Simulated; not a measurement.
# RbO3Cl, PBE: a self-consistent calculation at fixed positions

Program: an electronic-structure code (development build), plane waves with its own PAW datasets. The cell is strained, with displaced atoms. It was generated, and needn't be a real material.

## Input

Lengths are in Å, energies in eV and positions fractional. Keys for the starting density, mixing and convergence are left out.

```yaml
crystal:
  lattice:
    - [3.088508, 1.900876, 2.74809]
    - [-3.004467, 1.871603, 2.673023]
    - [0.016669, -3.817031, 2.739315]
  atoms:
    - { symbol: Rb, position: [0.991895, 0.987675, 0.995089] }
    - { symbol: O, position: [0.518433, 0.138989, 0.535974] }
    - { symbol: O, position: [0.533036, 0.544714, 0.137525] }
    - { symbol: O, position: [0.144675, 0.535216, 0.537869] }
    - { symbol: Cl, position: [0.478132, 0.453536, 0.457168] }
kpoints:
  mp_grid: { grid: [4, 4, 4], shift: [0.5, 0.0, 0.0] }
magnetization:
  spin_polarized: false
scf:
  occupations: { method: methfessel_paxton, width: 0.0502 }
  lower_state_search: "off"
hamiltonian:
  pseudopotentials: { kind: paw }
  xc: pbe
basis:
  ecutwfc: 420
```

## Result

- Free energy: -6044.8215 eV per cell, -1208.9643 eV per atom (its zero depends on the PAW datasets)
- Energy extrapolated to zero smearing: -6044.8215 eV per cell
- Valence electrons: 34
- k-points at the start of the run: 32
- Spin: not polarised

Electrons near each atom are the smooth valence density's integral over a sphere (radii in Å: Rb 1.40, O 0.95, Cl 1.28). The spheres may overlap, only waves up to 11 Å⁻¹ are summed, and the values aren't ionic charges.

| Atom | Electrons |
|---|---|
| Rb 1 | 7.44 |
| O 2 | 5.94 |
| O 3 | 5.73 |
| O 4 | 5.75 |
| Cl 5 | 8.62 |

Long-wave Fourier components of the smooth valence density, as the integral over the cell of the density times exp(-iG·r), in electrons:

| h k l | d, Å | Re | Im |
|---|---|---|---|
| 0 0 1 | 4.698 | -5.46 | -2.69 |
| 1 0 0 | 4.535 | -5.80 | -2.81 |
| 0 1 0 | 4.421 | -5.40 | -2.21 |
| 1 1 0 | 3.301 | 7.48 | 7.94 |
| 1 0 1 | 3.287 | 8.16 | 8.49 |
| 1 0 -1 | 3.239 | 5.23 | 0.19 |
| 0 1 1 | 3.228 | 7.66 | 8.49 |
| 0 1 -1 | 3.212 | 4.96 | 0.57 |
| 1 -1 0 | 3.046 | 5.14 | -0.50 |
| 1 1 1 | 2.719 | 4.64 | -12.9 |
| 1 1 -1 | 2.683 | 10.3 | -4.53 |
| 1 -1 1 | 2.563 | 9.39 | -4.12 |
| 1 -1 -1 | 2.548 | 9.07 | 5.46 |
| 0 0 2 | 2.349 | 10.5 | -5.78 |

This state isn't known to be the ground state.
